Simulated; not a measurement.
# Se4Au2Cl2, r2SCAN: a self-consistent calculation at fixed positions

Program: an electronic-structure code (development build), plane waves with its own PAW datasets. The cell is a known structure type with other elements put in, then strained and with its atoms displaced. It was generated, and needn't be a real material.

## Input

Lengths are in Å, energies in eV and positions fractional. Keys for the starting density, mixing and convergence are left out.

```yaml
crystal:
  lattice:
    - [3.651642, 0.023523, 0.007145]
    - [0.072953, 11.428807, -0.004073]
    - [0.008351, -0.001535, 4.253166]
  atoms:
    - { symbol: Se, position: [0.458442, 0.084737, 0.209312] }
    - { symbol: Se, position: [0.465563, 0.428245, 0.181788] }
    - { symbol: Se, position: [0.447537, 0.933695, 0.814076] }
    - { symbol: Se, position: [0.550924, 0.582455, 0.822485] }
    - { symbol: Au, position: [0.003056, 0.990773, 0.487982] }
    - { symbol: Au, position: [0.950069, 0.484478, 0.486309] }
    - { symbol: Cl, position: [0.978077, 0.244544, 0.716585] }
    - { symbol: Cl, position: [0.023382, 0.731611, 0.258133] }
kpoints:
  mp_grid: { grid: [5, 2, 4], shift: [0.0, 0.5, 0.5] }
magnetization:
  spin_polarized: false
scf:
  occupations: { method: fermi_dirac }
  lower_state_search: "off"
hamiltonian:
  pseudopotentials: { kind: paw }
  xc: r2scan
basis:
  ecutwfc: 500
```

## Result

- Free energy: -50406.2861 eV per cell, -6300.7858 eV per atom (its zero depends on the PAW datasets)
- Energy extrapolated to zero smearing: -50406.2811 eV per cell
- Valence electrons: 116
- k-points at the start of the run: 20
- Spin: not polarised

Electrons near each atom are the smooth valence density's integral over a sphere (radii in Å: Se 1.40, Au 1.40, Cl 1.28). The spheres may overlap, only waves up to 11 Å⁻¹ are summed, and the values aren't ionic charges.

| Atom | Electrons |
|---|---|
| Se 1 | 15.13 |
| Se 2 | 15.31 |
| Se 3 | 15.26 |
| Se 4 | 15.06 |
| Au 5 | 18.24 |
| Au 6 | 18.19 |
| Cl 7 | 6.16 |
| Cl 8 | 6.15 |

Long-wave Fourier components of the smooth valence density, as its integral over the cell times exp(-iG·r), in electrons:

| h k l | d, Å | Re | Im |
|---|---|---|---|
| 0 1 0 | 11.428 | -0.40 | -1.43 |
| 0 2 0 | 5.714 | 52.7 | 0.36 |
| 0 0 1 | 4.253 | -11.2 | -3.21 |
| 0 1 -1 | 3.987 | 9.53 | 0.68 |
| 0 1 1 | 3.985 | -14.1 | 3.61 |
| 0 3 0 | 3.809 | 2.14 | -1.65 |
| 1 0 0 | 3.651 | -11.0 | -1.93 |
| 1 1 0 | 3.491 | -0.86 | -11.0 |
| 1 -1 0 | 3.465 | 1.68 | -11.5 |
| 0 2 -1 | 3.413 | -13.5 | -2.05 |
| 0 2 1 | 3.410 | -15.1 | -5.17 |
| 1 2 0 | 3.095 | -4.14 | 4.52 |
| 1 -2 0 | 3.059 | -12.3 | -4.60 |
| 0 4 0 | 2.857 | 13.6 | 11.2 |

This state isn't known to be the ground state.
